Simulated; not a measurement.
# F6RbTl2Rh, r2SCAN: a self-consistent calculation at fixed positions

Program: an electronic-structure code (development build), plane waves with its own PAW datasets. The cell is a known structure type with other elements put in, then strained and with its atoms displaced. It was generated, and needn't be a real material.

## Input

Lengths are in Å, energies in eV and positions fractional. Keys for the starting density, mixing and convergence are left out.

```yaml
crystal:
  lattice:
    - [0.139455, 4.691858, 4.55327]
    - [4.639371, 0.137651, 4.555075]
    - [4.697159, 4.75145, 0.079863]
  atoms:
    - { symbol: F, position: [0.768992, 0.246952, 0.239858] }
    - { symbol: F, position: [0.257361, 0.74359, 0.26717] }
    - { symbol: F, position: [0.220059, 0.732378, 0.818458] }
    - { symbol: F, position: [0.752519, 0.260145, 0.770181] }
    - { symbol: F, position: [0.205623, 0.265274, 0.770091] }
    - { symbol: F, position: [0.753663, 0.807098, 0.236262] }
    - { symbol: Rb, position: [0.479697, 0.49089, 0.501685] }
    - { symbol: Tl, position: [0.213505, 0.282651, 0.267559] }
    - { symbol: Tl, position: [0.773545, 0.732212, 0.703276] }
    - { symbol: Rh, position: [0.008161, 0.941076, 0.078439] }
kpoints:
  mp_grid: { grid: [4, 4, 4], shift: [0.5, 0.0, 0.5] }
magnetization:
  spin_polarized: false
scf:
  occupations: { method: fermi_dirac }
  lower_state_search: "off"
hamiltonian:
  pseudopotentials: { kind: paw }
  xc: r2scan
basis:
  ecutwfc: 500
```

## Result

- Free energy: -37468.4741 eV per cell, -3746.8474 eV per atom (its zero depends on the PAW datasets)
- Energy extrapolated to zero smearing: -37468.4716 eV per cell
- Valence electrons: 94
- k-points at the start of the run: 32
- Spin: not polarised

Electrons near each atom are the smooth valence density's integral over a sphere (radii in Å: F 0.96, Rb 1.40, Tl 1.40, Rh 1.40). The spheres may overlap, only waves up to 11 Å⁻¹ are summed, and the values aren't ionic charges.

| Atom | Electrons |
|---|---|
| F 1 | 6.67 |
| F 2 | 6.71 |
| F 3 | 6.65 |
| F 4 | 6.63 |
| F 5 | 6.68 |
| F 6 | 6.77 |
| Rb 7 | 7.74 |
| Tl 8 | 11.06 |
| Tl 9 | 11.07 |
| Rh 10 | 16.05 |

Long-wave Fourier components of the smooth valence density, as its integral over the cell times exp(-iG·r), in electrons:

| h k l | d, Å | Re | Im |
|---|---|---|---|
| 1 1 1 | 5.433 | 14.3 | -3.76 |
| 0 0 1 | 5.308 | 6.29 | -7.36 |
| 0 1 0 | 5.224 | 3.57 | 4.22 |
| 1 0 0 | 5.220 | 14.9 | -1.06 |
| 1 0 1 | 4.649 | 11.5 | -7.42 |
| 0 1 1 | 4.595 | 14.4 | -5.45 |
| 1 1 0 | 4.513 | 12.9 | 7.33 |
| 1 1 2 | 3.340 | 17.2 | 0.75 |
| 2 1 1 | 3.265 | 19.6 | 2.21 |
| 1 2 1 | 3.248 | 19.1 | 5.71 |
| 0 1 -1 | 3.212 | 14.7 | 10.4 |
| 1 -1 0 | 3.201 | 16.4 | 1.54 |
| 1 0 -1 | 3.192 | 18.3 | 1.71 |
| 2 1 2 | 2.844 | 4.82 | -8.62 |

This state isn't known to be the ground state.
